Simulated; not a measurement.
# F9Ho3, r2SCAN: a self-consistent calculation at fixed positions

Program: an electronic-structure code (development build), plane waves with its own PAW datasets. The cell is a known structure type with other elements put in, then strained and with its atoms displaced. It was generated, and needn't be a real material.

## Input

Lengths are in Å, energies in eV and positions fractional. Keys for the starting density, mixing and convergence are left out.

```yaml
crystal:
  lattice:
    - [4.044712, 6.943721, -0.0012]
    - [-3.739626, 6.767579, -0.238063]
    - [0.121562, -0.070895, 4.069647]
  atoms:
    - { symbol: F, position: [0.216447, 0.213855, 0.996798] }
    - { symbol: F, position: [0.788873, 0.412629, 0.008094] }
    - { symbol: F, position: [0.580691, 0.210428, 0.985878] }
    - { symbol: F, position: [0.784966, 0.778319, 0.0217] }
    - { symbol: F, position: [0.214793, 0.576098, 0.002746] }
    - { symbol: F, position: [0.437291, 0.77928, 0.006167] }
    - { symbol: F, position: [0.499678, 0.501236, 0.511267] }
    - { symbol: F, position: [0.492986, 0.00832, 0.500327] }
    - { symbol: F, position: [0.002028, 0.49226, 0.505297] }
    - { symbol: Ho, position: [0.497326, 0.489286, 0.984263] }
    - { symbol: Ho, position: [0.505207, 0.997381, 0.998131] }
    - { symbol: Ho, position: [0.983613, 0.503033, 0.985279] }
kpoints:
  mp_grid: { grid: [3, 3, 5], shift: [0.5, 0.5, 0.5] }
magnetization:
  spin_polarized: false
scf:
  occupations: { method: fermi_dirac }
  lower_state_search: standard
hamiltonian:
  pseudopotentials: { kind: paw }
  xc: r2scan
basis:
  ecutwfc: 500
```

## Result

- Free energy: -41290.2263 eV per cell, -3440.8522 eV per atom (its zero depends on the PAW datasets)
- Energy extrapolated to zero smearing: -41289.7312 eV per cell
- Valence electrons: 126
- k-points at the start of the run: 23
- Spin: not polarised

Electrons near each atom are the smooth valence density's integral over a sphere (radii in Å: F 0.96, Ho 1.40). The spheres may overlap, only waves up to 11 Å⁻¹ are summed, and the values aren't ionic charges.

| Atom | Electrons |
|---|---|
| F 1 | 6.83 |
| F 2 | 6.83 |
| F 3 | 6.90 |
| F 4 | 6.91 |
| F 5 | 6.82 |
| F 6 | 6.85 |
| F 7 | 6.85 |
| F 8 | 6.84 |
| F 9 | 6.85 |
| Ho 10 | 19.77 |
| Ho 11 | 19.61 |
| Ho 12 | 19.70 |

Long-wave Fourier components of the smooth valence density, as its integral over the cell times exp(-iG·r), in electrons:

| h k l | d, Å | Re | Im |
|---|---|---|---|
| 1 0 0 | 6.895 | -31.6 | 2.36 |
| 1 1 0 | 6.847 | -30.8 | -0.20 |
| 0 1 0 | 6.626 | -31.4 | -1.49 |
| 0 0 1 | 4.062 | 66.2 | 3.03 |
| 2 1 0 | 4.018 | -24.4 | -4.49 |
| 1 -1 0 | 3.884 | -25.3 | -1.34 |
| 1 2 0 | 3.858 | -25.2 | -1.09 |
| 0 1 -1 | 3.577 | -15.9 | 2.79 |
| 1 0 1 | 3.556 | -13.8 | 1.59 |
| 1 1 -1 | 3.551 | -13.2 | -0.55 |
| 2 0 0 | 3.448 | 47.4 | 2.41 |
| 1 0 -1 | 3.446 | -14.9 | 3.57 |
| 1 1 1 | 3.438 | -14.1 | 0.92 |
| 2 2 0 | 3.424 | 48.6 | 5.03 |

This state isn't known to be the ground state.
